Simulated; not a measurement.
# Nd4Cu4Si4, PBE: a self-consistent calculation at fixed positions

Program: an electronic-structure code (development build), plane waves with its own PAW datasets. The cell is strained, with displaced atoms. It was generated, and needn't be a real material.

## Input

Lengths are in Å, energies in eV and positions fractional. Keys for the starting density, mixing and convergence are left out.

```yaml
crystal:
  lattice:
    - [6.080688, 3.578572, -0.059103]
    - [-2.012028, 3.55282, -0.063947]
    - [0.0045, -0.134593, 7.628233]
  atoms:
    - { symbol: Nd, position: [0.996113, 0.991734, 0.99711] }
    - { symbol: Nd, position: [0.503524, 0.501097, 0.997642] }
    - { symbol: Nd, position: [0.000861, 0.005884, 0.502924] }
    - { symbol: Nd, position: [0.503846, 0.503713, 0.50024] }
    - { symbol: Cu, position: [0.169593, 0.519606, 0.248178] }
    - { symbol: Cu, position: [0.672921, 0.001881, 0.248504] }
    - { symbol: Cu, position: [0.335966, 0.991469, 0.756885] }
    - { symbol: Cu, position: [0.835273, 0.511181, 0.758462] }
    - { symbol: Si, position: [0.168023, 0.509992, 0.74859] }
    - { symbol: Si, position: [0.66566, 0.005969, 0.747764] }
    - { symbol: Si, position: [0.335248, 0.00334, 0.250109] }
    - { symbol: Si, position: [0.838531, 0.500171, 0.259092] }
kpoints:
  mp_grid: { grid: [3, 5, 3], shift: [0.5, 0.5, 0.5] }
magnetization:
  spin_polarized: false
scf:
  occupations: { method: fermi_dirac }
  lower_state_search: "off"
hamiltonian:
  pseudopotentials: { kind: paw }
  xc: pbe
basis:
  ecutwfc: 420
```

## Result

- Free energy: -58368.3527 eV per cell, -4864.0294 eV per atom (its zero depends on the PAW datasets)
- Energy extrapolated to zero smearing: -58367.1895 eV per cell
- Valence electrons: 148
- k-points at the start of the run: 23
- Spin: not polarised

Electrons near each atom are the smooth valence density's integral over a sphere (radii in Å: Nd 1.40, Cu 1.40, Si 1.40). The spheres may overlap, only waves up to 11 Å⁻¹ are summed, and the values aren't ionic charges.

| Atom | Electrons |
|---|---|
| Nd 1 | 11.58 |
| Nd 2 | 11.58 |
| Nd 3 | 11.59 |
| Nd 4 | 11.59 |
| Cu 5 | 18.87 |
| Cu 6 | 18.86 |
| Cu 7 | 18.88 |
| Cu 8 | 18.89 |
| Si 9 | 3.57 |
| Si 10 | 3.59 |
| Si 11 | 3.53 |
| Si 12 | 3.57 |

Long-wave Fourier components of the smooth valence density, as its integral over the cell times exp(-iG·r), in electrons:

| h k l | d, Å | Re | Im |
|---|---|---|---|
| 0 0 1 | 7.625 | 1.85 | 0.61 |
| 1 0 0 | 7.054 | 0.28 | 0.94 |
| 1 0 -1 | 5.221 | -0.10 | 0.52 |
| 1 0 1 | 5.136 | 0.14 | 0.01 |
| 0 1 0 | 4.081 | 0.13 | 4.26 |
| 0 0 2 | 3.812 | -37.3 | 2.78 |
| 0 1 -1 | 3.645 | 0.19 | 0.64 |
| 1 1 0 | 3.558 | -0.80 | 1.58 |
| 0 1 1 | 3.552 | -0.38 | 0.76 |
| 2 0 0 | 3.527 | -3.68 | 1.03 |
| 1 -1 0 | 3.508 | -4.43 | -0.69 |
| 1 0 -2 | 3.377 | 0.25 | 0.35 |
| 1 0 2 | 3.331 | -0.68 | 0.37 |
| 1 1 -1 | 3.268 | -49.1 | 2.64 |

This state isn't known to be the ground state.
